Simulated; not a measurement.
# CsHgCl3, a composed functional: a self-consistent calculation at fixed positions

Program: an electronic-structure code (development build), plane waves with its own PAW datasets. The cell is a slab in vacuum. It was generated, and needn't be a real material.

## Input

Lengths are in Å, energies in eV and positions fractional. Keys for the starting density, mixing and convergence are left out.

```yaml
crystal:
  lattice:
    - [5.361588, 0.0, 0.0]
    - [0.060155, -5.456063, 0.0]
    - [0.0, 0.0, 19.59867781]
  atoms:
    - { symbol: Cs, position: [0.990477, 0.012845, 0.56322738] }
    - { symbol: Hg, position: [0.473087, 0.522616, 0.43370273] }
    - { symbol: Cl, position: [0.488047, 0.020359, 0.43626729] }
    - { symbol: Cl, position: [0.998612, 0.499441, 0.43678673] }
    - { symbol: Cl, position: [0.488943, 0.494078, 0.56629727] }
kpoints:
  mp_grid: { grid: [4, 4, 1], shift: [0.5, 0.5, 0.0] }
magnetization:
  spin_polarized: false
scf:
  occupations: { method: fermi_dirac }
  lower_state_search: "off"
hamiltonian:
  pseudopotentials: { kind: paw }
  xc: { exchange: slater, correlation: pbe }
efield:
  axis: 3
  dipole_correction: true
basis:
  ecutwfc: 420
```

## Result

- Free energy: -21951.3774 eV per cell, -4390.2755 eV per atom (its zero depends on the PAW datasets)
- Energy extrapolated to zero smearing: -21951.3760 eV per cell
- Valence electrons: 50
- k-points at the start of the run: 8
- Spin: not polarised

Electrons near each atom are the smooth valence density's integral over a sphere (radii in Å: Cs 1.40, Hg 1.40, Cl 1.28). The spheres may overlap, only waves up to 11 Å⁻¹ are summed, and the values aren't ionic charges.

| Atom | Electrons |
|---|---|
| Cs 1 | 6.65 |
| Hg 2 | 18.37 |
| Cl 3 | 6.07 |
| Cl 4 | 6.09 |
| Cl 5 | 6.10 |

Long-wave Fourier components of the smooth valence density, as the integral over the cell of the density times exp(-iG·r), in electrons:

| h k l | d, Å | Re | Im |
|---|---|---|---|
| 0 0 1 | 19.599 | -45.1 | -7.24 |
| 0 0 2 | 9.799 | 32.1 | 12.9 |
| 0 0 3 | 6.533 | -14.7 | -16.0 |
| 0 1 0 | 5.456 | -16.4 | 0.93 |
| 1 0 0 | 5.361 | -16.2 | -3.25 |
| 0 1 1 | 5.256 | 15.8 | 5.74 |
| 0 1 -1 | 5.256 | 13.9 | -7.42 |
| 1 0 1 | 5.171 | 13.4 | 9.48 |
| 1 0 -1 | 5.171 | 15.9 | -3.60 |
| 0 0 4 | 4.900 | -2.39 | 15.9 |
| 0 1 2 | 4.767 | -12.2 | -11.1 |
| 0 1 -2 | 4.767 | -8.92 | 12.3 |
| 1 0 2 | 4.703 | -8.19 | -13.7 |
| 1 0 -2 | 4.703 | -12.6 | 9.47 |

This state isn't known to be the ground state.
